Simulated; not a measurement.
# S8Mo6Yb, PBE: a self-consistent calculation at fixed positions

Program: an electronic-structure code (development build), plane waves with its own PAW datasets. The cell is a slab in vacuum. It was generated, and needn't be a real material.

## Input

Lengths are in Å, energies in eV and positions fractional. Keys for the starting density, mixing and convergence are left out.

```yaml
crystal:
  lattice:
    - [6.388645, 0.0, 0.0]
    - [-0.198839, -6.290283, 0.0]
    - [0.0, 0.0, 14.43794]
  atoms:
    - { symbol: S, position: [0.238549, 0.204111, 0.05435] }
    - { symbol: S, position: [0.764335, 0.791534, 0.312559] }
    - { symbol: S, position: [0.16308, 0.375378, 0.304306] }
    - { symbol: S, position: [0.394389, 0.748298, 0.044892] }
    - { symbol: S, position: [0.779127, 0.137158, 0.116411] }
    - { symbol: S, position: [0.868165, 0.574853, 0.078775] }
    - { symbol: S, position: [0.612381, 0.219576, 0.351676] }
    - { symbol: S, position: [0.267556, 0.865422, 0.257081] }
    - { symbol: Mo, position: [0.392297, 0.227744, 0.22785] }
    - { symbol: Mo, position: [0.280039, 0.534746, 0.134919] }
    - { symbol: Mo, position: [0.578801, 0.374128, 0.072802] }
    - { symbol: Mo, position: [0.642508, 0.818802, 0.159646] }
    - { symbol: Mo, position: [0.837882, 0.448504, 0.243488] }
    - { symbol: Mo, position: [0.444918, 0.581908, 0.301957] }
    - { symbol: Yb, position: [0.977296, 0.008341, 0.416349] }
kpoints:
  mp_grid: { grid: [3, 3, 1], shift: [0.0, 0.0, 0.0] }
magnetization:
  spin_polarized: false
scf:
  occupations: { method: fermi_dirac }
  lower_state_search: "off"
hamiltonian:
  pseudopotentials: { kind: paw }
  xc: pbe
basis:
  ecutwfc: 420
```

## Result

- Free energy: -50748.6690 eV per cell, -3383.2446 eV per atom (its zero depends on the PAW datasets)
- Energy extrapolated to zero smearing: -50748.5047 eV per cell
- Valence electrons: 156
- k-points at the start of the run: 5
- Spin: not polarised

Electrons near each atom are the smooth valence density's integral over a sphere (radii in Å: S 1.32, Mo 1.40, Yb 1.40). The spheres may overlap, only waves up to 11 Å⁻¹ are summed, and the values aren't ionic charges.

| Atom | Electrons |
|---|---|
| S 1 | 5.39 |
| S 2 | 5.72 |
| S 3 | 6.15 |
| S 4 | 5.90 |
| S 5 | 5.81 |
| S 6 | 5.61 |
| S 7 | 5.50 |
| S 8 | 5.58 |
| Mo 9 | 13.44 |
| Mo 10 | 13.53 |
| Mo 11 | 13.41 |
| Mo 12 | 12.98 |
| Mo 13 | 12.77 |
| Mo 14 | 13.31 |
| Yb 15 | 22.11 |

Long-wave Fourier components of the smooth valence density, as the integral over the cell of the density times exp(-iG·r), in electrons:

| h k l | d, Å | Re | Im |
|---|---|---|---|
| 0 0 1 | 14.438 | 19.0 | -111 |
| 0 0 2 | 7.219 | -25.3 | -14.2 |
| 1 0 0 | 6.386 | -14.4 | 4.48 |
| 0 1 0 | 6.290 | -11.9 | -7.18 |
| 1 0 1 | 5.840 | -25.8 | 12.2 |
| 1 0 -1 | 5.840 | -31.3 | -17.5 |
| 0 1 1 | 5.767 | -31.3 | 13.1 |
| 0 1 -1 | 5.767 | -23.7 | -15.4 |
| 0 0 3 | 4.813 | 1.47 | -19.7 |
| 1 0 2 | 4.783 | 15.6 | 28.1 |
| 1 0 -2 | 4.783 | 16.7 | -23.2 |
| 0 1 2 | 4.742 | 18.8 | 22.5 |
| 0 1 -2 | 4.742 | 18.2 | -25.8 |
| 1 -1 0 | 4.554 | 27.4 | 7.26 |

This state isn't known to be the ground state.
